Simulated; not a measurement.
# Pt4Ca12H8, PBE: a self-consistent calculation at fixed positions

Program: an electronic-structure code (development build), plane waves with its own PAW datasets. The cell is a slab in vacuum. It was generated, and needn't be a real material.

## Input

Lengths are in Å, energies in eV and positions fractional. Keys for the starting density, mixing and convergence are left out.

```yaml
crystal:
  lattice:
    - [5.032611, 0.0, 0.0]
    - [-0.063744, -11.392198, 0.0]
    - [0.0, 0.0, 17.204123]
  atoms:
    - { symbol: Pt, position: [0.768191, 0.903113, 0.210573] }
    - { symbol: Pt, position: [0.683967, 0.434901, 0.465528] }
    - { symbol: Pt, position: [0.307519, 0.287745, 0.213281] }
    - { symbol: Pt, position: [0.183143, 0.83349, 0.468159] }
    - { symbol: Ca, position: [0.740265, 0.499781, 0.219094] }
    - { symbol: Ca, position: [0.738029, 0.031046, 0.495228] }
    - { symbol: Ca, position: [0.225016, 0.724491, 0.21973] }
    - { symbol: Ca, position: [0.297006, 0.239473, 0.485601] }
    - { symbol: Ca, position: [0.798335, 0.685649, 0.06959] }
    - { symbol: Ca, position: [0.690068, 0.221548, 0.317391] }
    - { symbol: Ca, position: [0.217084, 0.992913, 0.109084] }
    - { symbol: Ca, position: [0.186904, 0.510027, 0.380007] }
    - { symbol: Ca, position: [0.271063, 0.474505, 0.0496] }
    - { symbol: Ca, position: [0.255515, 0.009462, 0.318079] }
    - { symbol: Ca, position: [0.733064, 0.188283, 0.120036] }
    - { symbol: Ca, position: [0.732949, 0.732747, 0.368202] }
    - { symbol: H, position: [0.00105, 0.069199, 0.044095] }
    - { symbol: H, position: [0.98533, 0.590321, 0.308917] }
    - { symbol: H, position: [0.499158, 0.611111, 0.161777] }
    - { symbol: H, position: [0.508438, 0.113303, 0.390283] }
    - { symbol: H, position: [0.999822, 0.586595, 0.144366] }
    - { symbol: H, position: [0.964814, 0.112812, 0.413574] }
    - { symbol: H, position: [0.475723, 0.078774, 0.041174] }
    - { symbol: H, position: [0.480938, 0.612003, 0.292483] }
kpoints:
  mp_grid: { grid: [4, 2, 1], shift: [0.0, 0.5, 0.0] }
magnetization:
  spin_polarized: false
scf:
  occupations: { method: gaussian, width: 0.1164 }
  lower_state_search: "off"
hamiltonian:
  pseudopotentials: { kind: paw }
  xc: pbe
basis:
  ecutwfc: 420
```

## Result

- Free energy: -72024.3650 eV per cell, -3001.0152 eV per atom (its zero depends on the PAW datasets)
- Energy extrapolated to zero smearing: -72024.3175 eV per cell
- Valence electrons: 200
- k-points at the start of the run: 4
- Spin: not polarised

Electrons near each atom are the smooth valence density's integral over a sphere (radii in Å: Pt 1.40, Ca 1.40, H 0.66). The spheres may overlap, only waves up to 11 Å⁻¹ are summed, and the values aren't ionic charges.

| Atom | Electrons |
|---|---|
| Pt 1 | 16.79 |
| Pt 2 | 16.79 |
| Pt 3 | 16.82 |
| Pt 4 | 16.74 |
| Ca 5 | 8.54 |
| Ca 6 | 8.40 |
| Ca 7 | 8.48 |
| Ca 8 | 8.37 |
| Ca 9 | 8.44 |
| Ca 10 | 8.53 |
| Ca 11 | 8.62 |
| Ca 12 | 8.51 |
| Ca 13 | 8.29 |
| Ca 14 | 8.39 |
| Ca 15 | 8.42 |
| Ca 16 | 8.38 |
| H 17 | 0.69 |
| H 18 | 0.72 |
| H 19 | 0.68 |
| H 20 | 0.70 |
| H 21 | 0.71 |
| H 22 | 0.66 |
| H 23 | 0.65 |
| H 24 | 0.67 |

Long-wave Fourier components of the smooth valence density, as its integral over the cell times exp(-iG·r), in electrons:

| h k l | d, Å | Re | Im |
|---|---|---|---|
| 0 0 1 | 17.204 | -30.2 | -119 |
| 0 1 0 | 11.392 | 2.71 | -1.63 |
| 0 1 1 | 9.498 | -1.47 | -1.72 |
| 0 1 -1 | 9.498 | -1.03 | 4.52 |
| 0 0 2 | 8.602 | 5.36 | -4.85 |
| 0 1 2 | 6.865 | -10.5 | -6.81 |
| 0 1 -2 | 6.865 | -2.43 | 9.54 |
| 0 0 3 | 5.735 | -44.3 | -21.1 |
| 0 2 0 | 5.696 | 2.04 | 17.9 |
| 0 2 1 | 5.407 | 9.00 | -14.3 |
| 0 2 -1 | 5.407 | -7.54 | -23.9 |
| 0 1 3 | 5.122 | -4.26 | 13.4 |
| 0 1 -3 | 5.122 | -16.0 | -2.80 |
| 1 0 0 | 5.032 | -4.63 | 1.31 |

This state isn't known to be the ground state.
